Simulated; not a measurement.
# Pd6Hg2, PBE with spin-orbit coupling: a self-consistent calculation at fixed positions

Program: an electronic-structure code (development build), plane waves with its own PAW datasets. The cell is a known structure type with other elements put in, at an estimated volume. It was generated, and needn't be a real material.

## Input

Lengths are in Å, energies in eV and positions fractional. Keys for the starting density, mixing and convergence are left out.

```yaml
crystal:
  lattice:
    - [0.0, 0.0, 6.172591]
    - [5.07378, -3.566473, 3.086296]
    - [5.07378, 3.566473, -3.086296]
  atoms:
    - { symbol: Pd, position: [0.0, 0.5, 0.5], spin: 1, spin_axis: [0.73243, 0.51484, -0.44552] }
    - { symbol: Pd, position: [0.5, 0.0, 0.5], spin: 1, spin_axis: [0.73243, 0.51484, -0.44552] }
    - { symbol: Pd, position: [0.0, 0.0, 0.5], spin: 1, spin_axis: [0.73243, 0.51484, -0.44552] }
    - { symbol: Pd, position: [0.5, 0.5, 0.0], spin: 1, spin_axis: [0.73243, 0.51484, -0.44552] }
    - { symbol: Pd, position: [0.0, 0.5, 0.0], spin: 1, spin_axis: [0.73243, 0.51484, -0.44552] }
    - { symbol: Hg, position: [0.5, 0.0, 0.0] }
    - { symbol: Hg, position: [0.0, 0.0, 0.0] }
    - { symbol: Pd, position: [0.5, 0.5, 0.5], spin: 1, spin_axis: [0.73243, 0.51484, -0.44552] }
kpoints:
  mp_grid: { grid: [4, 3, 3], shift: [0.0, 0.0, 0.0] }
magnetization:
  noncollinear: true
  spin_orbit: true
scf:
  occupations: { method: fermi_dirac }
hamiltonian:
  pseudopotentials: { kind: paw_fr }
  xc: pbe
basis:
  ecutwfc: 420
```

## Result

- Free energy: -69550.0412 eV per cell, -8693.7551 eV per atom (its zero depends on the PAW datasets)
- Energy extrapolated to zero smearing: -69549.8408 eV per cell
- Valence electrons: 148
- k-points at the start of the run: 19
- Spin: spinor wavefunctions, with every site's spin moment under 0.01 μB

Electrons near each atom are the smooth valence density's integral over a sphere (radii in Å: Pd 1.40, Hg 1.40). The spheres may overlap, only waves up to 11 Å⁻¹ are summed, and the values aren't ionic charges.

| Atom | Electrons |
|---|---|
| Pd 1 | 16.80 |
| Pd 2 | 16.81 |
| Pd 3 | 16.81 |
| Pd 4 | 16.81 |
| Pd 5 | 16.81 |
| Hg 6 | 18.36 |
| Hg 7 | 18.36 |
| Pd 8 | 16.80 |

Long-wave Fourier components of the smooth valence density, as its integral over the cell times exp(-iG·r), in electrons:

| h k l | d, Å | Re | Im |
|---|---|---|---|
| 0 0 1 | 5.835 | 2.98 | 0.00 |
| 0 1 0 | 5.835 | 2.98 | 0.00 |
| 0 1 1 | 5.074 | 2.74 | 0.00 |
| 0 1 -1 | 3.567 | 2.07 | 0.00 |
| 2 1 -1 | 3.086 | 1.76 | 0.00 |
| 0 1 2 | 3.056 | 1.72 | 0.00 |
| 0 2 1 | 3.056 | 1.72 | 0.00 |
| 0 0 2 | 2.918 | 92.6 | 0.00 |
| 0 2 0 | 2.918 | 92.6 | 0.00 |
| 2 1 -2 | 2.728 | 1.44 | 0.00 |
| 2 2 -1 | 2.728 | 1.44 | 0.00 |
| 2 0 -1 | 2.728 | 1.42 | 0.00 |
| 2 1 0 | 2.728 | 1.42 | 0.00 |
| 2 0 -2 | 2.637 | 84.5 | 0.00 |

This state isn't known to be the ground state.
